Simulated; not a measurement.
# B5Ta5, r2SCAN: a self-consistent calculation at fixed positions

Program: an electronic-structure code (development build), plane waves with its own PAW datasets. The cell is a crystal's, with a point defect. It was generated, and needn't be a real material.

## Input

Lengths are in Å, energies in eV and positions fractional. Keys for the starting density, mixing and convergence are left out.

```yaml
crystal:
  lattice:
    - [0.009093, 3.085085, 0.016873]
    - [11.172784, -1.509802, 0.069056]
    - [-0.022557, -0.017685, -3.218354]
  atoms:
    - { symbol: B, position: [0.143837, 0.166255, 0.568982] }
    - { symbol: B, position: [0.919561, 0.812804, 0.506227] }
    - { symbol: Ta, position: [0.997456, 0.99395, 0.99421] }
    - { symbol: B, position: [0.250055, 0.556511, 0.905903] }
    - { symbol: B, position: [0.677247, 0.427741, 0.011596] }
    - { symbol: Ta, position: [0.336861, 0.763102, 0.979399] }
    - { symbol: Ta, position: [0.665842, 0.235193, 0.043107] }
    - { symbol: Ta, position: [0.231989, 0.403694, 0.476564] }
    - { symbol: Ta, position: [0.794379, 0.597567, 0.545298] }
    - { symbol: B, position: [0.5124, 0.931384, 0.478879] }
kpoints:
  mp_grid: { grid: [6, 2, 6], shift: [0.5, 0.0, 0.5] }
magnetization:
  spin_polarized: false
scf:
  occupations: { method: fermi_dirac }
  lower_state_search: "off"
hamiltonian:
  pseudopotentials: { kind: paw }
  xc: r2scan
basis:
  ecutwfc: 500
```

## Result

- Free energy: -50506.1513 eV per cell, -5050.6151 eV per atom (its zero depends on the PAW datasets)
- Energy extrapolated to zero smearing: -50506.0878 eV per cell
- Valence electrons: 80
- k-points at the start of the run: 36
- Spin: not polarised

Electrons near each atom are the smooth valence density's integral over a sphere (radii in Å: B 1.15, Ta 1.40). The spheres may overlap, only waves up to 11 Å⁻¹ are summed, and the values aren't ionic charges.

| Atom | Electrons |
|---|---|
| B 1 | 2.95 |
| B 2 | 3.27 |
| Ta 3 | 11.44 |
| B 4 | 3.69 |
| B 5 | 3.50 |
| Ta 6 | 11.77 |
| Ta 7 | 11.58 |
| Ta 8 | 12.06 |
| Ta 9 | 12.15 |
| B 10 | 3.12 |

Long-wave Fourier components of the smooth valence density, as the integral over the cell of the density times exp(-iG·r), in electrons:

| h k l | d, Å | Re | Im |
|---|---|---|---|
| 0 1 0 | 11.176 | -5.86 | 1.64 |
| 0 2 0 | 5.588 | -0.99 | 2.24 |
| 0 3 0 | 3.725 | 3.81 | 1.70 |
| 0 0 1 | 3.218 | 5.36 | 1.66 |
| 0 1 -1 | 3.104 | 18.2 | 0.74 |
| 0 1 1 | 3.081 | 9.68 | -1.59 |
| 1 0 0 | 3.058 | 2.51 | -0.55 |
| 1 -1 0 | 3.054 | 0.79 | -0.54 |
| 1 1 0 | 2.856 | 6.96 | 1.25 |
| 1 -2 0 | 2.845 | 0.73 | 1.58 |
| 0 2 -1 | 2.806 | -10.9 | -1.59 |
| 0 4 0 | 2.794 | 7.13 | 2.34 |
| 0 2 1 | 2.772 | -4.35 | 1.17 |
| 1 2 0 | 2.546 | 17.9 | -1.68 |

This state isn't known to be the ground state.
